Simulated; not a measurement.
# O4Na4Cu4, PBE: a self-consistent calculation at fixed positions

Program: an electronic-structure code (development build), plane waves with its own PAW datasets. The cell matches entry 1536949 of the Crystallography Open Database, at 0.965 times its volume per atom.

## Input

Lengths are in Å, energies in eV and positions fractional. Keys for the starting density, mixing and convergence are left out.

```yaml
crystal:
  lattice:
    - [-4.37781602, 4.37781602, 2.30525782]
    - [4.37781602, -4.37781602, 2.30525782]
    - [4.37781602, 4.37781602, -2.30525782]
  atoms:
    - { symbol: O, position: [0.0, 0.2917, 0.2917] }
    - { symbol: O, position: [0.2917, 0.0, 0.2917] }
    - { symbol: O, position: [0.0, 0.7083, 0.7083] }
    - { symbol: O, position: [0.7083, 0.0, 0.7083] }
    - { symbol: Na, position: [0.1736, 0.5, 0.6736] }
    - { symbol: Na, position: [0.5, 0.8264, 0.3264] }
    - { symbol: Na, position: [0.8264, 0.5, 0.3264] }
    - { symbol: Na, position: [0.5, 0.1736, 0.6736] }
    - { symbol: Cu, position: [0.1483, 0.1483, 0.2966] }
    - { symbol: Cu, position: [0.1483, 0.8517, 0.0] }
    - { symbol: Cu, position: [0.8517, 0.8517, 0.7034] }
    - { symbol: Cu, position: [0.8517, 0.1483, 0.0] }
kpoints:
  mp_grid: { grid: [5, 5, 3], shift: [0.5, 0.5, 0.5] }
magnetization:
  spin_polarized: true
scf:
  occupations: { method: fermi_dirac, width: 0.0238 }
hamiltonian:
  pseudopotentials: { kind: paw }
  xc: pbe
basis:
  ecutwfc: 420
```

## Result

- Free energy: -34717.9512 eV per cell, -2893.1626 eV per atom (its zero depends on the PAW datasets)
- Energy extrapolated to zero smearing: -34717.9512 eV per cell
- Valence electrons: 136
- k-points at the start of the run: 24
- Spin: collinear, with every site's spin moment under 0.01 μB

Electrons near each atom are the smooth valence density's integral over a sphere (radii in Å: O 0.95, Na 1.40, Cu 1.40). The spheres may overlap, only waves up to 11 Å⁻¹ are summed, and the values aren't ionic charges.

| Atom | Electrons |
|---|---|
| O 1 | 5.74 |
| O 2 | 5.74 |
| O 3 | 5.74 |
| O 4 | 5.74 |
| Na 5 | 8.48 |
| Na 6 | 8.48 |
| Na 7 | 8.48 |
| Na 8 | 8.48 |
| Cu 9 | 19.25 |
| Cu 10 | 19.25 |
| Cu 11 | 19.25 |
| Cu 12 | 19.25 |

Long-wave Fourier components of the smooth valence density, as the integral over the cell of the density times exp(-iG·r), in electrons:

| h k l | d, Å | Re | Im |
|---|---|---|---|
| 0 0 1 | 6.191 | 4.10 | 0.00 |
| 1 -1 0 | 6.191 | 4.10 | 0.00 |
| 1 -1 1 | 4.378 | -11.2 | 0.00 |
| 1 -1 -1 | 4.378 | -11.2 | 0.00 |
| 0 1 0 | 4.080 | 38.5 | 0.00 |
| 0 1 -1 | 4.080 | 38.5 | 0.00 |
| 1 0 0 | 4.080 | 38.5 | 0.00 |
| 1 0 -1 | 4.080 | 38.5 | 0.00 |
| 0 0 2 | 3.096 | -26.4 | 0.00 |
| 2 -2 0 | 3.096 | -26.4 | 0.00 |
| 0 1 1 | 2.985 | -6.25 | 0.00 |
| 0 1 -2 | 2.985 | -6.25 | 0.00 |
| 1 0 1 | 2.985 | -6.25 | 0.00 |
| 1 0 -2 | 2.985 | -6.25 | 0.00 |

This state isn't known to be the ground state.
